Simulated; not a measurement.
# OI2, a composed functional: a self-consistent calculation at fixed positions

Program: an electronic-structure code (development build), plane waves with its own PAW datasets. The cell is a known structure type with other elements put in, then strained and with its atoms displaced. It was generated, and needn't be a real material.

## Input

Lengths are in Å, energies in eV and positions fractional. Keys for the starting density, mixing and convergence are left out.

```yaml
crystal:
  lattice:
    - [0.081446, 3.501956, 3.552827]
    - [3.591256, 0.077063, 3.55721]
    - [3.558046, 3.47313, 0.110272]
  atoms:
    - { symbol: O, position: [0.982671, 0.975115, 0.012402] }
    - { symbol: I, position: [0.291236, 0.242666, 0.22908] }
    - { symbol: I, position: [0.781704, 0.74718, 0.730926] }
kpoints:
  mp_grid: { grid: [5, 5, 5], shift: [0.5, 0.0, 0.0] }
magnetization:
  spin_polarized: false
scf:
  occupations: { method: cold, width: 0.0232 }
  lower_state_search: "off"
hamiltonian:
  pseudopotentials: { kind: paw }
  xc: { exchange: r2scan, correlation: pbe }
basis:
  ecutwfc: 500
```

## Result

- Free energy: -15617.1081 eV per cell, -5205.7027 eV per atom (its zero depends on the PAW datasets)
- Energy extrapolated to zero smearing: -15617.1078 eV per cell
- Valence electrons: 40
- k-points at the start of the run: 63
- Spin: not polarised

Electrons near each atom are the smooth valence density's integral over a sphere (radii in Å: O 0.95, I 1.40). The spheres may overlap, only waves up to 11 Å⁻¹ are summed, and the values aren't ionic charges.

| Atom | Electrons |
|---|---|
| O 1 | 5.28 |
| I 2 | 14.78 |
| I 3 | 14.80 |

Long-wave Fourier components of the smooth valence density, as its integral over the cell times exp(-iG·r), in electrons:

| h k l | d, Å | Re | Im |
|---|---|---|---|
| 1 1 1 | 4.137 | 5.33 | 0.88 |
| 0 1 0 | 4.016 | 5.42 | 0.80 |
| 1 0 0 | 4.013 | 4.37 | 0.65 |
| 0 0 1 | 3.967 | 5.22 | -0.31 |
| 0 1 1 | 3.532 | -17.5 | -3.18 |
| 1 1 0 | 3.497 | -17.4 | 5.69 |
| 1 0 1 | 3.448 | -17.4 | 2.46 |
| 1 2 1 | 2.526 | 20.5 | 0.60 |
| 2 1 1 | 2.493 | 19.6 | -3.86 |
| 1 1 2 | 2.483 | 20.4 | 1.31 |
| 1 -1 0 | 2.451 | 19.7 | -4.43 |
| 1 0 -1 | 2.446 | 19.1 | -5.02 |
| 0 1 -1 | 2.419 | 19.7 | -0.67 |
| 1 2 2 | 2.156 | 3.22 | 0.94 |

This state isn't known to be the ground state.
